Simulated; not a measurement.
# Al2V4O8, PBE: a self-consistent calculation at fixed positions

Program: an electronic-structure code (development build), plane waves with its own PAW datasets. The cell is strained, with displaced atoms. It was generated, and needn't be a real material.

## Input

Lengths are in Å, energies in eV and positions fractional. Keys for the starting density, mixing and convergence are left out.

```yaml
crystal:
  lattice:
    - [-0.085111, 3.902059, 4.125125]
    - [4.09174, -0.1111, 4.151114]
    - [4.202105, 4.038414, -0.221466]
  atoms:
    - { symbol: Al, position: [0.003967, 0.009783, 0.95674], spin: 0.0 }
    - { symbol: Al, position: [0.238638, 0.249383, 0.238745], spin: 0.0 }
    - { symbol: V, position: [0.611869, 0.620406, 0.610003], spin: 2.0 }
    - { symbol: V, position: [0.110936, 0.647021, 0.618798], spin: 2.0 }
    - { symbol: V, position: [0.6237, 0.602938, 0.117398], spin: 2.0 }
    - { symbol: V, position: [0.62446, 0.134869, 0.602072], spin: 2.0 }
    - { symbol: O, position: [0.363372, 0.386728, 0.354932], spin: 0.0 }
    - { symbol: O, position: [0.339964, 0.906622, 0.897341], spin: 0.0 }
    - { symbol: O, position: [0.38849, 0.378314, 0.859996], spin: 0.0 }
    - { symbol: O, position: [0.856366, 0.382539, 0.86018], spin: 0.0 }
    - { symbol: O, position: [0.840145, 0.432872, 0.352683], spin: 0.0 }
    - { symbol: O, position: [0.874551, 0.854238, 0.913327], spin: 0.0 }
    - { symbol: O, position: [0.379335, 0.854687, 0.395142], spin: 0.0 }
    - { symbol: O, position: [0.873277, 0.860288, 0.377736], spin: 0.0 }
kpoints:
  mp_grid: { grid: [4, 4, 4], shift: [0.5, 0.0, 0.5] }
magnetization:
  spin_polarized: true
scf:
  occupations: { method: gaussian, width: 0.0245 }
hamiltonian:
  pseudopotentials: { kind: paw }
  xc: pbe
basis:
  ecutwfc: 420
```

## Result

- Free energy: -17274.5773 eV per cell, -1233.8984 eV per atom (its zero depends on the PAW datasets)
- Energy extrapolated to zero smearing: -17274.5763 eV per cell
- Valence electrons: 106
- k-points at the start of the run: 32
- Spin: collinear
- Total spin moment of the cell: about 0.2 μB

Electrons near each atom are the smooth valence density's integral over a sphere (radii in Å: Al 1.40, V 1.40, O 0.95). The spheres may overlap, only waves up to 11 Å⁻¹ are summed, and the values aren't ionic charges. The spin moments are the program's own, from other spheres that don't overlap.

| Atom | Electrons | Spin moment, μB |
|---|---|---|
| Al 1 | 5.10 | 0.00 |
| Al 2 | 3.31 | 0.00 |
| V 3 | 13.32 | -1.28 |
| V 4 | 12.67 | -1.55 |
| V 5 | 12.91 | 1.42 |
| V 6 | 12.40 | 1.67 |
| O 7 | 5.81 | 0.01 |
| O 8 | 5.83 | 0.00 |
| O 9 | 5.77 | -0.01 |
| O 10 | 5.82 | 0.01 |
| O 11 | 5.85 | -0.01 |
| O 12 | 5.87 | -0.01 |
| O 13 | 5.84 | -0.03 |
| O 14 | 5.74 | 0.00 |

Long-wave Fourier components of the smooth valence density, as the integral over the cell of the density times exp(-iG·r), in electrons:

| h k l | d, Å | Re | Im |
|---|---|---|---|
| 0 0 1 | 4.971 | -14.0 | 11.0 |
| 0 1 0 | 4.805 | -16.4 | 15.3 |
| 1 0 0 | 4.756 | -14.1 | 14.1 |
| 1 1 1 | 4.634 | -11.6 | -12.1 |
| 1 1 0 | 4.240 | 3.33 | 0.13 |
| 0 1 1 | 4.186 | 1.84 | -0.30 |
| 1 0 1 | 4.021 | 3.58 | 0.17 |
| 1 0 -1 | 3.050 | 1.11 | -1.45 |
| 0 1 -1 | 3.008 | 0.16 | -3.43 |
| 1 2 1 | 2.913 | -0.15 | -4.20 |
| 1 1 2 | 2.906 | 1.21 | -2.38 |
| 1 -1 0 | 2.894 | 1.96 | -7.88 |
| 2 1 1 | 2.834 | 0.73 | -1.33 |
| 1 1 -1 | 2.620 | 9.34 | -12.4 |

This state isn't known to be the ground state.
